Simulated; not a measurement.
# Si2S8Fe4, r2SCAN: a self-consistent calculation at fixed positions

Program: an electronic-structure code (development build), plane waves with its own PAW datasets. The cell is a known structure type with other elements put in, then strained and with its atoms displaced. It was generated, and needn't be a real material.

## Input

Lengths are in Å, energies in eV and positions fractional. Keys for the starting density, mixing and convergence are left out.

```yaml
crystal:
  lattice:
    - [-0.009165, 4.921772, 4.927313]
    - [4.915904, -0.018225, 4.936373]
    - [4.89746, 4.912388, 0.000219]
  atoms:
    - { symbol: Si, position: [0.095121, 0.171234, 0.140093] }
    - { symbol: Si, position: [0.857674, 0.89126, 0.885858] }
    - { symbol: S, position: [0.256279, 0.251549, 0.250952] }
    - { symbol: S, position: [0.227853, 0.783992, 0.719326] }
    - { symbol: S, position: [0.27458, 0.307525, 0.738974] }
    - { symbol: S, position: [0.789255, 0.205946, 0.754587] }
    - { symbol: S, position: [0.756207, 0.229425, 0.263529] }
    - { symbol: S, position: [0.732607, 0.783336, 0.761491] }
    - { symbol: S, position: [0.302791, 0.764997, 0.227648] }
    - { symbol: S, position: [0.764419, 0.807908, 0.203031] }
    - { symbol: Fe, position: [0.469345, 0.552096, 0.514344] }
    - { symbol: Fe, position: [0.016777, 0.46613, 0.496671] }
    - { symbol: Fe, position: [0.455148, 0.46323, 0.018567] }
    - { symbol: Fe, position: [0.528442, 0.003291, 0.475114] }
kpoints:
  mp_grid: { grid: [3, 3, 3], shift: [0.5, 0.5, 0.5] }
magnetization:
  spin_polarized: false
scf:
  occupations: { method: fermi_dirac }
  lower_state_search: "off"
hamiltonian:
  pseudopotentials: { kind: paw }
  xc: r2scan
basis:
  ecutwfc: 500
```

## Result

- Free energy: -26464.1462 eV per cell, -1890.2962 eV per atom (its zero depends on the PAW datasets)
- Energy extrapolated to zero smearing: -26464.0797 eV per cell
- Valence electrons: 120
- k-points at the start of the run: 14
- Spin: not polarised

Electrons near each atom are the smooth valence density's integral over a sphere (radii in Å: Si 1.40, S 1.32, Fe 1.40). The spheres may overlap, only waves up to 11 Å⁻¹ are summed, and the values aren't ionic charges.

| Atom | Electrons |
|---|---|
| Si 1 | 4.08 |
| Si 2 | 5.44 |
| S 3 | 5.89 |
| S 4 | 5.57 |
| S 5 | 5.43 |
| S 6 | 5.77 |
| S 7 | 5.63 |
| S 8 | 5.50 |
| S 9 | 5.34 |
| S 10 | 5.79 |
| Fe 11 | 15.83 |
| Fe 12 | 15.31 |
| Fe 13 | 15.55 |
| Fe 14 | 15.60 |

Long-wave Fourier components of the smooth valence density, as the integral over the cell of the density times exp(-iG·r), in electrons:

| h k l | d, Å | Re | Im |
|---|---|---|---|
| 0 1 0 | 5.702 | -19.4 | -2.56 |
| 1 0 0 | 5.688 | -24.3 | -4.83 |
| 1 1 1 | 5.674 | 20.0 | 11.0 |
| 0 0 1 | 5.674 | -23.9 | -2.96 |
| 1 1 0 | 4.932 | -1.17 | 9.55 |
| 1 0 1 | 4.926 | 0.08 | 3.64 |
| 0 1 1 | 4.911 | -1.93 | -4.71 |
| 0 1 -1 | 3.488 | 3.94 | -0.81 |
| 1 -1 0 | 3.488 | 2.11 | 18.1 |
| 1 2 1 | 3.483 | -0.37 | -15.6 |
| 2 1 1 | 3.482 | 1.63 | 0.26 |
| 1 0 -1 | 3.477 | 2.40 | -2.75 |
| 1 1 2 | 3.468 | -3.58 | -4.88 |
| 1 2 0 | 2.977 | -17.6 | 3.58 |

This state isn't known to be the ground state. Spin polarisation was switched off, and a magnetic state may lie much lower.
